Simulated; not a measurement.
# Zr2SN2Au3, revPBE: a self-consistent calculation at fixed positions

Program: an electronic-structure code (development build), plane waves with its own PAW datasets. The cell is a stack of two films. It was generated, and needn't be a real material.

## Input

Lengths are in Å, energies in eV and positions fractional. Keys for the starting density, mixing and convergence are left out.

```yaml
crystal:
  lattice:
    - [3.036906, -0.041375, -0.028235]
    - [1.265604, 2.830872, -0.038918]
    - [-0.129561, -0.136862, 14.863458]
  atoms:
    - { symbol: Zr, position: [0.463097, 0.812298, 0.43818] }
    - { symbol: Zr, position: [0.133119, 0.47377, 0.123449] }
    - { symbol: S, position: [0.803319, 0.131, 0.279863] }
    - { symbol: "N", position: [0.46769, 0.807989, 0.075224] }
    - { symbol: "N", position: [0.127216, 0.467864, 0.491639] }
    - { symbol: Au, position: [0.840069, 0.53871, 0.667129] }
    - { symbol: Au, position: [0.096495, 0.793754, 0.797965] }
    - { symbol: Au, position: [0.346977, 0.05224, 0.92751] }
kpoints:
  mp_grid: { grid: [6, 6, 2], shift: [0.0, 0.5, 0.0] }
magnetization:
  spin_polarized: false
scf:
  occupations: { method: fermi_dirac, width: 0.0348 }
  lower_state_search: "off"
hamiltonian:
  pseudopotentials: { kind: paw }
  xc: revpbe
basis:
  ecutwfc: 420
```

## Result

- Free energy: -49531.2490 eV per cell, -6191.4061 eV per atom (its zero depends on the PAW datasets)
- Energy extrapolated to zero smearing: -49531.2430 eV per cell
- Valence electrons: 97
- k-points at the start of the run: 36
- Spin: not polarised

Electrons near each atom are the smooth valence density's integral over a sphere (radii in Å: Zr 1.40, S 1.32, N 1.02, Au 1.40). The spheres may overlap, only waves up to 11 Å⁻¹ are summed, and the values aren't ionic charges.

| Atom | Electrons |
|---|---|
| Zr 1 | 10.68 |
| Zr 2 | 10.85 |
| S 3 | 5.29 |
| N 4 | 5.23 |
| N 5 | 5.11 |
| Au 6 | 17.93 |
| Au 7 | 18.28 |
| Au 8 | 18.03 |

Long-wave Fourier components of the smooth valence density, as its integral over the cell times exp(-iG·r), in electrons:

| h k l | d, Å | Re | Im |
|---|---|---|---|
| 0 0 1 | 14.860 | 8.90 | 21.4 |
| 0 0 2 | 7.430 | -2.33 | 4.10 |
| 0 0 3 | 4.953 | -4.33 | -10.3 |
| 0 0 4 | 3.715 | -7.18 | 14.1 |
| 0 0 5 | 2.972 | -12.3 | -6.89 |
| 0 1 0 | 2.848 | -1.12 | 14.8 |
| 0 1 -1 | 2.807 | 23.6 | -2.21 |
| 1 0 0 | 2.789 | 6.81 | -12.1 |
| 0 1 1 | 2.787 | 3.92 | -3.62 |
| 1 0 -1 | 2.746 | -3.91 | -25.4 |
| 1 0 1 | 2.737 | -3.41 | -3.74 |
| 0 1 -2 | 2.676 | 8.37 | -29.7 |
| 0 1 2 | 2.642 | 4.40 | 17.8 |
| 1 0 -2 | 2.619 | -30.4 | -1.57 |

This state isn't known to be the ground state.
